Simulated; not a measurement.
# CrF6K2Cs, RPBE: a self-consistent calculation at fixed positions

Program: an electronic-structure code (development build), plane waves with its own PAW datasets. The cell is a known structure type with other elements put in, at an estimated volume. It was generated, and needn't be a real material.

## Input

Lengths are in Å, energies in eV and positions fractional. Keys for the starting density, mixing and convergence are left out.

```yaml
crystal:
  lattice:
    - [0.0, 4.349182, 4.349182]
    - [4.349182, 0.0, 4.349182]
    - [4.349182, 4.349182, 0.0]
  atoms:
    - { symbol: Cr, position: [0.0, 0.0, 0.0] }
    - { symbol: F, position: [0.7707, 0.2293, 0.2293] }
    - { symbol: F, position: [0.2293, 0.7707, 0.2293] }
    - { symbol: F, position: [0.2293, 0.7707, 0.7707] }
    - { symbol: F, position: [0.7707, 0.2293, 0.7707] }
    - { symbol: F, position: [0.2293, 0.2293, 0.7707] }
    - { symbol: F, position: [0.7707, 0.7707, 0.2293] }
    - { symbol: K, position: [0.25, 0.25, 0.25] }
    - { symbol: K, position: [0.75, 0.75, 0.75] }
    - { symbol: Cs, position: [0.5, 0.5, 0.5] }
kpoints:
  mp_grid: { grid: [4, 4, 4], shift: [0.0, 0.0, 0.0] }
magnetization:
  spin_polarized: false
scf:
  occupations: { method: fermi_dirac, width: 0.0161 }
  lower_state_search: "off"
hamiltonian:
  pseudopotentials: { kind: paw }
  xc: rpbe
basis:
  ecutwfc: 420
```

## Result

- Free energy: -17014.3065 eV per cell, -1701.4306 eV per atom (its zero depends on the PAW datasets)
- Energy extrapolated to zero smearing: -17014.2834 eV per cell
- Valence electrons: 83
- k-points at the start of the run: 8
- Spin: not polarised

Electrons near each atom are the smooth valence density's integral over a sphere (radii in Å: Cr 1.40, F 0.96, K 1.40, Cs 1.40). The spheres may overlap, only waves up to 11 Å⁻¹ are summed, and the values aren't ionic charges.

| Atom | Electrons |
|---|---|
| Cr 1 | 13.72 |
| F 2 | 6.73 |
| F 3 | 6.73 |
| F 4 | 6.73 |
| F 5 | 6.73 |
| F 6 | 6.73 |
| F 7 | 6.73 |
| K 8 | 7.79 |
| K 9 | 7.79 |
| Cs 10 | 7.04 |

Long-wave Fourier components of the smooth valence density, as its integral over the cell times exp(-iG·r), in electrons:

| h k l | d, Å | Re | Im |
|---|---|---|---|
| 0 0 1 | 5.022 | 10.7 | 0.00 |
| 0 1 0 | 5.022 | 10.7 | 0.00 |
| 1 0 0 | 5.022 | 10.7 | 0.00 |
| 1 1 1 | 5.022 | 10.7 | 0.00 |
| 0 1 1 | 4.349 | 16.5 | 0.00 |
| 1 0 1 | 4.349 | 16.5 | 0.00 |
| 1 1 0 | 4.349 | 16.5 | 0.00 |
| 0 1 -1 | 3.075 | 12.5 | 0.00 |
| 1 0 -1 | 3.075 | 12.5 | 0.00 |
| 1 1 2 | 3.075 | 12.5 | 0.00 |
| 1 2 1 | 3.075 | 12.5 | 0.00 |
| 1 -1 0 | 3.075 | 12.5 | 0.00 |
| 2 1 1 | 3.075 | 12.5 | 0.00 |
| 0 1 2 | 2.623 | 4.99 | 0.00 |

This state isn't known to be the ground state.
